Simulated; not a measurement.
# PbLiPd2Ge4Os4, LDA: a self-consistent calculation at fixed positions

Program: an electronic-structure code (development build), plane waves with its own PAW datasets. The cell is a stack of two films. It was generated, and needn't be a real material.

## Input

Lengths are in Å, energies in eV and positions fractional. Keys for the starting density, mixing and convergence are left out.

```yaml
crystal:
  lattice:
    - [4.647776, 0.182483, -0.107529]
    - [0.218945, 5.378673, 0.082713]
    - [-0.174303, 0.111748, 7.87998]
  atoms:
    - { symbol: Pb, position: [0.288423, 0.605019, 0.156207] }
    - { symbol: Li, position: [0.270572, 0.110682, 0.162209] }
    - { symbol: Pd, position: [0.822062, 0.837757, 0.162609] }
    - { symbol: Pd, position: [0.844774, 0.367111, 0.181577] }
    - { symbol: Ge, position: [0.096371, 0.050563, 0.879971] }
    - { symbol: Ge, position: [0.900492, 0.35075, 0.591513] }
    - { symbol: Ge, position: [0.596967, 0.877672, 0.49761] }
    - { symbol: Ge, position: [0.388311, 0.552177, 0.747466] }
    - { symbol: Os, position: [0.354625, 0.359178, 0.480173] }
    - { symbol: Os, position: [0.6485, 0.077265, 0.754366] }
    - { symbol: Os, position: [0.885241, 0.55298, 0.878383] }
    - { symbol: Os, position: [0.100464, 0.892752, 0.592555] }
kpoints:
  mp_grid: { grid: [4, 4, 3], shift: [0.5, 0.5, 0.0] }
magnetization:
  spin_polarized: false
scf:
  occupations: { method: fermi_dirac, width: 0.0578 }
  lower_state_search: "off"
hamiltonian:
  pseudopotentials: { kind: paw }
  xc: lda
basis:
  ecutwfc: 420
```

## Result

- Free energy: -86824.1995 eV per cell, -7235.3500 eV per atom (its zero depends on the PAW datasets)
- Energy extrapolated to zero smearing: -86824.1498 eV per cell
- Valence electrons: 173
- k-points at the start of the run: 24
- Spin: not polarised

Electrons near each atom are the smooth valence density's integral over a sphere (radii in Å: Pb 1.40, Li 1.40, Pd 1.40, Ge 1.40, Os 1.40). The spheres may overlap, only waves up to 11 Å⁻¹ are summed, and the values aren't ionic charges.

| Atom | Electrons |
|---|---|
| Pb 1 | 12.38 |
| Li 2 | 3.17 |
| Pd 3 | 17.44 |
| Pd 4 | 17.45 |
| Ge 5 | 13.42 |
| Ge 6 | 13.63 |
| Ge 7 | 13.42 |
| Ge 8 | 13.47 |
| Os 9 | 14.96 |
| Os 10 | 15.18 |
| Os 11 | 14.90 |
| Os 12 | 15.09 |

Long-wave Fourier components of the smooth valence density, as its integral over the cell times exp(-iG·r), in electrons:

| h k l | d, Å | Re | Im |
|---|---|---|---|
| 0 0 1 | 7.871 | -6.36 | 17.6 |
| 0 1 0 | 5.364 | -6.51 | 1.89 |
| 1 0 0 | 4.633 | 17.0 | 13.6 |
| 0 1 1 | 4.501 | -0.15 | 17.0 |
| 0 1 -1 | 4.367 | -12.5 | -1.79 |
| 1 0 -1 | 4.077 | 11.0 | 11.7 |
| 0 0 2 | 3.935 | -10.0 | -28.2 |
| 1 0 1 | 3.913 | 26.2 | 6.76 |
| 1 1 0 | 3.655 | 3.97 | 3.02 |
| 1 -1 0 | 3.374 | -0.16 | 10.7 |
| 1 1 -1 | 3.335 | 0.11 | -16.5 |
| 1 1 1 | 3.296 | 4.36 | 4.85 |
| 0 1 2 | 3.223 | 13.1 | 3.07 |
| 1 -1 -1 | 3.164 | -1.12 | -7.11 |

This state isn't known to be the ground state.
